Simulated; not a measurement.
# Sb2Li2V2O, r2SCAN +U: a self-consistent calculation at fixed positions

Program: an electronic-structure code (development build), plane waves with its own PAW datasets. The cell is a known structure type with other elements put in, at an estimated volume. It was generated, and needn't be a real material.

## Input

Lengths are in Å, energies in eV and positions fractional. Keys for the starting density, mixing and convergence are left out.

```yaml
crystal:
  lattice:
    - [0.0, 3.90903551, 0.0]
    - [3.90903551, 0.0, 0.0]
    - [1.95451775, 1.95451775, -7.79337289]
  atoms:
    - { symbol: Sb, position: [0.12149, 0.12149, 0.75702] }
    - { symbol: Sb, position: [0.87851, 0.87851, 0.24298] }
    - { symbol: Li, position: [0.3188, 0.3188, 0.3624] }
    - { symbol: Li, position: [0.6812, 0.6812, 0.6376] }
    - { symbol: V, position: [0.5, 0.0, 0.0] }
    - { symbol: V, position: [0.0, 0.5, 0.0] }
    - { symbol: O, position: [0.5, 0.5, 0.0] }
kpoints:
  mp_grid: { grid: [5, 5, 3], shift: [0.5, 0.5, 0.5] }
magnetization:
  spin_polarized: true
scf:
  occupations: { method: fermi_dirac }
hamiltonian:
  pseudopotentials: { kind: paw }
  xc: r2scan
  hubbard:
    projectors: atomic
    sites: [{ species: V, l: d, u: 3.48, j: 0.63 }]
basis:
  ecutwfc: 500
```

## Result

- Free energy: -19810.2182 eV per cell, -2830.0312 eV per atom (its zero depends on the PAW datasets)
- Energy extrapolated to zero smearing: -19810.1762 eV per cell
- Valence electrons: 68
- k-points at the start of the run: 38 (the crystal's symmetry wasn't imposed)
- Spin: collinear
- Total spin moment of the cell: about 0.7 μB

Electrons near each atom are the smooth valence density's integral over a sphere (radii in Å: Sb 1.40, Li 1.40, V 1.40, O 0.95). The spheres may overlap, only waves up to 11 Å⁻¹ are summed, and the values aren't ionic charges. The spin moments are the program's own, from other spheres that don't overlap.

| Atom | Electrons | Spin moment, μB |
|---|---|---|
| Sb 1 | 13.40 | -0.01 |
| Sb 2 | 13.40 | -0.01 |
| Li 3 | 2.54 | 0.00 |
| Li 4 | 2.54 | 0.00 |
| V 5 | 12.65 | -1.33 |
| V 6 | 12.72 | 1.76 |
| O 7 | 5.88 | -0.01 |

Long-wave Fourier components of the smooth valence density, as its integral over the cell times exp(-iG·r), in electrons:

| h k l | d, Å | Re | Im |
|---|---|---|---|
| 0 0 1 | 7.793 | 27.5 | 0.00 |
| 0 0 2 | 3.897 | 2.46 | 0.00 |
| 0 1 0 | 3.792 | 8.59 | 0.00 |
| 1 0 0 | 3.792 | 8.73 | 0.00 |
| 0 1 1 | 3.792 | 8.59 | 0.00 |
| 1 0 1 | 3.792 | 8.73 | 0.00 |
| 0 1 -1 | 3.124 | -13.2 | 0.00 |
| 1 0 -1 | 3.124 | -13.1 | 0.00 |
| 0 1 2 | 3.124 | -13.2 | 0.00 |
| 1 0 2 | 3.124 | -13.1 | 0.00 |
| 1 1 1 | 2.764 | 8.59 | 0.00 |
| 1 -1 0 | 2.764 | 8.59 | 0.00 |
| 1 1 0 | 2.605 | -12.4 | 0.00 |
| 1 -1 1 | 2.605 | -12.4 | 0.00 |

This state isn't known to be the ground state.
